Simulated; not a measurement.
# Os2Ti2La, HSE06: a self-consistent calculation at fixed positions

Program: an electronic-structure code (development build), plane waves with its own PAW datasets. The cell is a known structure type with other elements put in, at an estimated volume. It was generated, and needn't be a real material.

## Input

Lengths are in Å, energies in eV and positions fractional. Keys for the starting density, mixing and convergence are left out.

```yaml
crystal:
  lattice:
    - [0.0, 4.240774, 0.0]
    - [4.240774, 0.0, 0.0]
    - [2.120387, 2.120387, -5.07989]
  atoms:
    - { symbol: Os, position: [0.75, 0.25, 0.5] }
    - { symbol: Os, position: [0.25, 0.75, 0.5] }
    - { symbol: Ti, position: [0.375, 0.375, 0.25] }
    - { symbol: Ti, position: [0.625, 0.625, 0.75] }
    - { symbol: La, position: [0.0, 0.0, 0.0] }
kpoints:
  mp_grid: { grid: [3, 3, 2], shift: [0, 0, 0] }
magnetization:
  spin_polarized: false
scf:
  occupations: { method: fermi_dirac, width: 0.0759 }
hamiltonian:
  pseudopotentials: { kind: paw }
  xc: hse06
basis:
  ecutwfc: 420
```

## Result

The hybrid ran on the mesh above. Its free energy and density were then corrected to a 5×5×4 mesh, by adding the change that a PBE run showed between the two meshes.

- Free energy: -34024.0545 eV per cell, -6804.8109 eV per atom (its zero depends on the PAW datasets)
- Valence electrons: 67
- k-points at the start of the run: 8
- Spin: not polarised

Electrons near each atom are the smooth valence density's integral over a sphere (radii in Å: Os 1.40, Ti 1.40, La 1.40). The spheres may overlap, only waves up to 11 Å⁻¹ are summed, and the values aren't ionic charges.

| Atom | Electrons |
|---|---|
| Os 1 | 15.11 |
| Os 2 | 15.11 |
| Ti 3 | 11.50 |
| Ti 4 | 11.50 |
| La 5 | 8.29 |

Long-wave Fourier components of the smooth valence density, as its integral over the cell times exp(-iG·r), in electrons:

| h k l | d, Å | Re | Im |
|---|---|---|---|
| 0 0 1 | 5.080 | -18.7 | 0.00 |
| 0 1 0 | 3.913 | -6.46 | 0.00 |
| 0 1 1 | 3.913 | -6.46 | 0.00 |
| 1 0 0 | 3.913 | -6.46 | 0.00 |
| 1 0 1 | 3.913 | -6.46 | 0.00 |
| 1 1 1 | 2.999 | 0.21 | 0.00 |
| 1 -1 0 | 2.999 | 0.20 | 0.00 |
| 0 1 2 | 2.646 | 12.5 | 0.00 |
| 0 1 -1 | 2.646 | 12.5 | 0.00 |
| 1 0 2 | 2.646 | 12.5 | 0.00 |
| 1 0 -1 | 2.646 | 12.5 | 0.00 |
| 1 1 0 | 2.582 | 18.0 | 0.00 |
| 1 1 2 | 2.582 | 18.0 | 0.00 |
| 1 -1 1 | 2.582 | 18.1 | 0.00 |

This state isn't known to be the ground state.
